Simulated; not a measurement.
# Na2, r2SCAN: a self-consistent calculation at fixed positions

Program: an electronic-structure code (development build), plane waves with its own PAW datasets. The system is an isolated atom, molecule or cluster in a periodic box.

## Input

Lengths are in Å, energies in eV and positions fractional. Keys for the starting density, mixing and convergence are left out.

```yaml
crystal:
  lattice:
    - [14.114489, 0.0, 0.0]
    - [0.0, 10.744114, 0.0]
    - [0.0, 0.0, 10.906603]
  atoms:
    - { symbol: Na, position: [0.810601, 0.645415, 0.311421] }
    - { symbol: Na, position: [0.609753, 0.583593, 0.119797] }
kpoints:
  mp_grid: { grid: [1, 1, 1], shift: [0.0, 0.0, 0.0] }
magnetization:
  spin_polarized: false
scf:
  occupations: { method: fermi_dirac, width: 0.0356 }
  lower_state_search: "off"
hamiltonian:
  pseudopotentials: { kind: paw }
  xc: r2scan
basis:
  ecutwfc: 500
```

## Result

- Free energy: -2975.6164 eV per cell, -1487.8082 eV per atom (its zero depends on the PAW datasets)
- Energy extrapolated to zero smearing: -2975.6164 eV per cell
- Valence electrons: 18
- k-points at the start of the run: 1
- Spin: not polarised

Electrons near each atom are the smooth valence density's integral over a sphere (radii in Å: Na 1.40). The spheres may overlap, only waves up to 11 Å⁻¹ are summed, and the values aren't ionic charges.

| Atom | Electrons |
|---|---|
| Na 1 | 8.15 |
| Na 2 | 8.15 |

Long-wave Fourier components of the smooth valence density, as its integral over the cell times exp(-iG·r), in electrons:

| h k l | d, Å | Re | Im |
|---|---|---|---|
| 1 0 0 | 14.114 | -3.54 | 13.9 |
| 0 0 1 | 10.907 | 3.07 | -14.0 |
| 0 1 0 | 10.744 | -12.7 | 11.1 |
| 1 0 1 | 8.630 | 5.35 | 2.69 |
| 1 0 -1 | 8.630 | -16.8 | -0.57 |
| 1 1 0 | 8.549 | -5.26 | -10.4 |
| 1 -1 0 | 8.549 | 12.6 | -8.67 |
| 0 1 1 | 7.654 | 5.68 | 10.3 |
| 0 1 -1 | 7.654 | -12.3 | -9.07 |
| 2 0 0 | 7.057 | -4.68 | -2.56 |
| 1 1 1 | 6.728 | -2.63 | 0.68 |
| 1 1 -1 | 6.728 | 12.3 | -10.1 |
| 1 -1 1 | 6.728 | -3.19 | -7.87 |
| 1 -1 -1 | 6.728 | 11.7 | 11.0 |

This state isn't known to be the ground state.
